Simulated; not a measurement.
# SmSn3, a composed functional: a self-consistent calculation at fixed positions

Program: an electronic-structure code (development build), plane waves with its own PAW datasets. The cell is a known structure type with other elements put in, at an estimated volume. It was generated, and needn't be a real material.

## Input

Lengths are in Å, energies in eV and positions fractional. Keys for the starting density, mixing and convergence are left out.

```yaml
crystal:
  lattice:
    - [4.755963, 0.0, 0.0]
    - [0.0, 4.755963, 0.0]
    - [0.0, 0.0, 4.755963]
  atoms:
    - { symbol: Sm, position: [0.0, 0.0, 0.0] }
    - { symbol: Sn, position: [0.0, 0.5, 0.5] }
    - { symbol: Sn, position: [0.5, 0.0, 0.5] }
    - { symbol: Sn, position: [0.5, 0.5, 0.0] }
kpoints:
  mp_grid: { grid: [4, 4, 4], shift: [0.5, 0.5, 0.5] }
magnetization:
  spin_polarized: false
scf:
  occupations: { method: fermi_dirac, width: 0.0129 }
  lower_state_search: "off"
hamiltonian:
  pseudopotentials: { kind: paw }
  xc: { exchange: { rpw86: 0.6, b88: 0.4 }, correlation: pbesol }
basis:
  ecutwfc: 420
```

## Result

- Free energy: -26515.6025 eV per cell, -6628.9006 eV per atom (its zero depends on the PAW datasets)
- Energy extrapolated to zero smearing: -26515.5860 eV per cell
- Valence electrons: 58
- k-points at the start of the run: 4
- Spin: not polarised

Electrons near each atom are the smooth valence density's integral over a sphere (radii in Å: Sm 1.40, Sn 1.40). The spheres may overlap, only waves up to 11 Å⁻¹ are summed, and the values aren't ionic charges.

| Atom | Electrons |
|---|---|
| Sm 1 | 13.73 |
| Sn 2 | 12.23 |
| Sn 3 | 12.23 |
| Sn 4 | 12.23 |

Long-wave Fourier components of the smooth valence density, as its integral over the cell times exp(-iG·r), in electrons:

| h k l | d, Å | Re | Im |
|---|---|---|---|
| 0 0 1 | 4.756 | 1.13 | 0.00 |
| 0 1 0 | 4.756 | 1.13 | 0.00 |
| 1 0 0 | 4.756 | 1.13 | 0.00 |
| 0 1 1 | 3.363 | 0.58 | 0.00 |
| 0 1 -1 | 3.363 | 0.58 | 0.00 |
| 1 0 1 | 3.363 | 0.58 | 0.00 |
| 1 0 -1 | 3.363 | 0.58 | 0.00 |
| 1 1 0 | 3.363 | 0.58 | 0.00 |
| 1 -1 0 | 3.363 | 0.58 | 0.00 |
| 1 1 1 | 2.746 | 30.4 | 0.00 |
| 1 1 -1 | 2.746 | 30.4 | 0.00 |
| 1 -1 1 | 2.746 | 30.4 | 0.00 |
| 1 -1 -1 | 2.746 | 30.4 | 0.00 |
| 0 0 2 | 2.378 | 26.0 | 0.00 |

A later search on this cell and these settings reached a state 87 meV per atom lower, so the state above isn't the ground state.
